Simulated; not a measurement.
# Br6La6, r2SCAN: a self-consistent calculation at fixed positions

Program: an electronic-structure code (development build), plane waves with its own PAW datasets. The cell is a slab in vacuum. It was generated, and needn't be a real material.

## Input

Lengths are in Å, energies in eV and positions fractional. Keys for the starting density, mixing and convergence are left out.

```yaml
crystal:
  lattice:
    - [4.00449, 0.0, 0.0]
    - [0.084588, 3.971611, 0.0]
    - [0.0, 0.0, 38.84786091]
  atoms:
    - { symbol: Br, position: [0.028575, 0.106049, 0.21880227] }
    - { symbol: Br, position: [0.042146, 0.913227, 0.32221763] }
    - { symbol: Br, position: [0.088524, 0.96311, 0.420073] }
    - { symbol: Br, position: [0.222588, 0.00031, 0.52992061] }
    - { symbol: Br, position: [0.237885, 0.900307, 0.63503958] }
    - { symbol: Br, position: [0.204112, 0.961011, 0.74043474] }
    - { symbol: La, position: [0.527334, 0.509547, 0.26504714] }
    - { symbol: La, position: [0.542705, 0.48692, 0.37578282] }
    - { symbol: La, position: [0.627037, 0.480232, 0.46897372] }
    - { symbol: La, position: [0.656386, 0.588538, 0.58284137] }
    - { symbol: La, position: [0.621732, 0.533403, 0.68575643] }
    - { symbol: La, position: [0.63913, 0.384054, 0.78119773] }
kpoints:
  mp_grid: { grid: [5, 5, 1], shift: [0.5, 0.5, 0.0] }
magnetization:
  spin_polarized: false
scf:
  occupations: { method: fermi_dirac }
  lower_state_search: "off"
hamiltonian:
  pseudopotentials: { kind: paw }
  xc: r2scan
efield:
  axis: 3
  dipole_correction: true
  amplitude: 0.225
basis:
  ecutwfc: 500
```

## Result

- Free energy: -54358.5438 eV per cell, -4529.8786 eV per atom (its zero depends on the PAW datasets)
- Energy extrapolated to zero smearing: -54358.3693 eV per cell
- Valence electrons: 108
- k-points at the start of the run: 13
- Spin: not polarised

Electrons near each atom are the smooth valence density's integral over a sphere (radii in Å: Br 1.40, La 1.40). The spheres may overlap, only waves up to 11 Å⁻¹ are summed, and the values aren't ionic charges.

| Atom | Electrons |
|---|---|
| Br 1 | 6.09 |
| Br 2 | 6.09 |
| Br 3 | 6.14 |
| Br 4 | 6.08 |
| Br 5 | 6.18 |
| Br 6 | 6.16 |
| La 7 | 8.16 |
| La 8 | 8.25 |
| La 9 | 8.23 |
| La 10 | 8.23 |
| La 11 | 8.27 |
| La 12 | 8.22 |

Long-wave Fourier components of the smooth valence density, as its integral over the cell times exp(-iG·r), in electrons:

| h k l | d, Å | Re | Im |
|---|---|---|---|
| 0 0 1 | 38.848 | -50.8 | 2.51 |
| 0 0 2 | 19.424 | -20.5 | 2.27 |
| 0 0 3 | 12.949 | 8.74 | -4.06 |
| 0 0 4 | 9.712 | 12.9 | 0.75 |
| 0 0 5 | 7.770 | 7.28 | -1.28 |
| 0 0 6 | 6.475 | -13.0 | 1.81 |
| 0 0 7 | 5.550 | -5.20 | 2.36 |
| 0 0 8 | 4.856 | 3.11 | -1.33 |
| 0 0 9 | 4.316 | 7.45 | -7.23 |
| 1 0 0 | 4.004 | -12.9 | 3.62 |
| 1 0 1 | 3.982 | 4.98 | -7.66 |
| 1 0 -1 | 3.982 | 9.88 | 5.85 |
| 0 1 0 | 3.972 | -9.68 | 3.71 |
| 0 1 1 | 3.951 | 2.92 | -8.97 |

This state isn't known to be the ground state.
